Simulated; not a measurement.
# Ba2YbTaO6, PBE: a self-consistent calculation at fixed positions

Program: an electronic-structure code (development build), plane waves with its own PAW datasets. The cell is strained, with displaced atoms. It was generated, and needn't be a real material.

## Input

Lengths are in Å, energies in eV and positions fractional. Keys for the starting density, mixing and convergence are left out.

```yaml
crystal:
  lattice:
    - [0.067895, 4.406095, 4.292051]
    - [4.261572, 0.214737, 4.145208]
    - [4.43343, 4.431109, 0.04288]
  atoms:
    - { symbol: Ba, position: [0.254562, 0.239856, 0.249337] }
    - { symbol: Ba, position: [0.748585, 0.744788, 0.758676] }
    - { symbol: Yb, position: [0.495104, 0.503419, 0.495949] }
    - { symbol: Ta, position: [0.002299, 0.021378, 0.977339] }
    - { symbol: O, position: [0.750395, 0.244169, 0.24625] }
    - { symbol: O, position: [0.200155, 0.778431, 0.272214] }
    - { symbol: O, position: [0.229883, 0.749318, 0.778402] }
    - { symbol: O, position: [0.752031, 0.254728, 0.74968] }
    - { symbol: O, position: [0.220662, 0.229965, 0.805635] }
    - { symbol: O, position: [0.790407, 0.75142, 0.25932] }
kpoints:
  mp_grid: { grid: [4, 4, 4], shift: [0.0, 0.0, 0.5] }
magnetization:
  spin_polarized: false
scf:
  occupations: { method: fermi_dirac }
  lower_state_search: "off"
hamiltonian:
  pseudopotentials: { kind: paw }
  xc: pbe
basis:
  ecutwfc: 420
```

## Result

- Free energy: -39045.2295 eV per cell, -3904.5230 eV per atom (its zero depends on the PAW datasets)
- Energy extrapolated to zero smearing: -39045.0783 eV per cell
- Valence electrons: 93
- k-points at the start of the run: 32
- Spin: not polarised

Electrons near each atom are the smooth valence density's integral over a sphere (radii in Å: Ba 1.40, Yb 1.40, Ta 1.40, O 0.95). The spheres may overlap, only waves up to 11 Å⁻¹ are summed, and the values aren't ionic charges.

| Atom | Electrons |
|---|---|
| Ba 1 | 7.35 |
| Ba 2 | 7.35 |
| Yb 3 | 22.20 |
| Ta 4 | 11.80 |
| O 5 | 5.66 |
| O 6 | 5.65 |
| O 7 | 5.68 |
| O 8 | 5.68 |
| O 9 | 5.81 |
| O 10 | 5.67 |

Long-wave Fourier components of the smooth valence density, as the integral over the cell of the density times exp(-iG·r), in electrons:

| h k l | d, Å | Re | Im |
|---|---|---|---|
| 1 1 1 | 5.055 | -8.70 | -1.03 |
| 0 0 1 | 4.987 | -8.51 | 0.35 |
| 1 0 0 | 4.955 | -5.99 | -0.47 |
| 0 1 0 | 4.729 | -8.84 | -0.76 |
| 0 1 1 | 4.307 | 27.2 | -2.89 |
| 1 0 1 | 4.303 | 27.2 | -0.96 |
| 1 1 0 | 4.193 | 27.7 | -0.39 |
| 1 1 2 | 3.134 | 20.9 | -0.13 |
| 2 1 1 | 3.074 | 22.0 | 2.30 |
| 1 0 -1 | 3.045 | 21.3 | -1.61 |
| 1 2 1 | 2.966 | 20.4 | -0.55 |
| 1 -1 0 | 2.962 | 20.6 | -2.21 |
| 0 1 -1 | 2.937 | 20.2 | -3.11 |
| 2 1 2 | 2.658 | -7.91 | -1.49 |

This state isn't known to be the ground state.
